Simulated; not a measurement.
# Ni2Si2Yb, a composed functional +U: a self-consistent calculation at fixed positions

Program: an electronic-structure code (development build), plane waves with its own PAW datasets. The cell matches entry 1537821 of the Crystallography Open Database, at 1.000 times its volume per atom.

## Input

Lengths are in Å, energies in eV and positions fractional. Keys for the starting density, mixing and convergence are left out.

```yaml
crystal:
  lattice:
    - [0.0, 3.900437, 0.0]
    - [3.900437, 0.0, 0.0]
    - [1.950219, 1.950219, -4.757033]
  atoms:
    - { symbol: Ni, position: [0.75, 0.25, 0.5] }
    - { symbol: Ni, position: [0.25, 0.75, 0.5] }
    - { symbol: Si, position: [0.375, 0.375, 0.25] }
    - { symbol: Si, position: [0.625, 0.625, 0.75] }
    - { symbol: Yb, position: [0.0, 0.0, 0.0] }
kpoints:
  mp_grid: { grid: [5, 5, 4], shift: [0.0, 0.0, 0.5] }
magnetization:
  spin_polarized: false
scf:
  occupations: { method: fermi_dirac, width: 0.074 }
hamiltonian:
  pseudopotentials: { kind: paw }
  xc: { exchange: { pbe: 0.8, rpbe: 0.2 }, correlation: pbe }
  hubbard:
    projectors: all-electron-ortho-atomic
    sites:
      - { species: Ni, l: d, u_eff: 5.82 }
      - { species: Yb, l: f, u_eff: 5.99 }
basis:
  ecutwfc: 420
```

## Result

- Free energy: -26749.2545 eV per cell, -5349.8509 eV per atom (its zero depends on the PAW datasets)
- Energy extrapolated to zero smearing: -26749.2259 eV per cell
- Valence electrons: 68
- k-points at the start of the run: 30
- Spin: not polarised

Electrons near each atom are the smooth valence density's integral over a sphere (radii in Å: Ni 1.38, Si 1.40, Yb 1.40). The spheres may overlap, only waves up to 11 Å⁻¹ are summed, and the values aren't ionic charges.

| Atom | Electrons |
|---|---|
| Ni 1 | 18.17 |
| Ni 2 | 18.17 |
| Si 3 | 3.74 |
| Si 4 | 3.74 |
| Yb 5 | 22.22 |

Eigenvalues of the Hubbard occupation matrices (for one spin):

- Ni 1 3d: 0.90 0.90 0.90 0.91 0.92
- Ni 2 3d: 0.90 0.90 0.90 0.91 0.92
- Yb 5 4f: 0.99 0.99 0.99 0.99 0.99 0.99 0.99

Long-wave Fourier components of the smooth valence density, as its integral over the cell times exp(-iG·r), in electrons:

| h k l | d, Å | Re | Im |
|---|---|---|---|
| 0 0 1 | 4.757 | -11.8 | 0.00 |
| 0 1 0 | 3.609 | 15.9 | 0.00 |
| 0 1 1 | 3.609 | 15.9 | 0.00 |
| 1 0 0 | 3.609 | 15.9 | 0.00 |
| 1 0 1 | 3.609 | 15.9 | 0.00 |
| 1 1 1 | 2.758 | -9.01 | 0.00 |
| 1 -1 0 | 2.758 | -9.01 | 0.00 |
| 0 1 -1 | 2.461 | 15.1 | 0.00 |
| 1 0 -1 | 2.461 | 15.1 | 0.00 |
| 0 1 2 | 2.461 | 15.1 | 0.00 |
| 1 0 2 | 2.461 | 15.1 | 0.00 |
| 1 1 0 | 2.386 | 38.1 | 0.00 |
| 1 1 2 | 2.386 | 38.1 | 0.00 |
| 1 -1 1 | 2.386 | 38.1 | 0.00 |

This state isn't known to be the ground state.
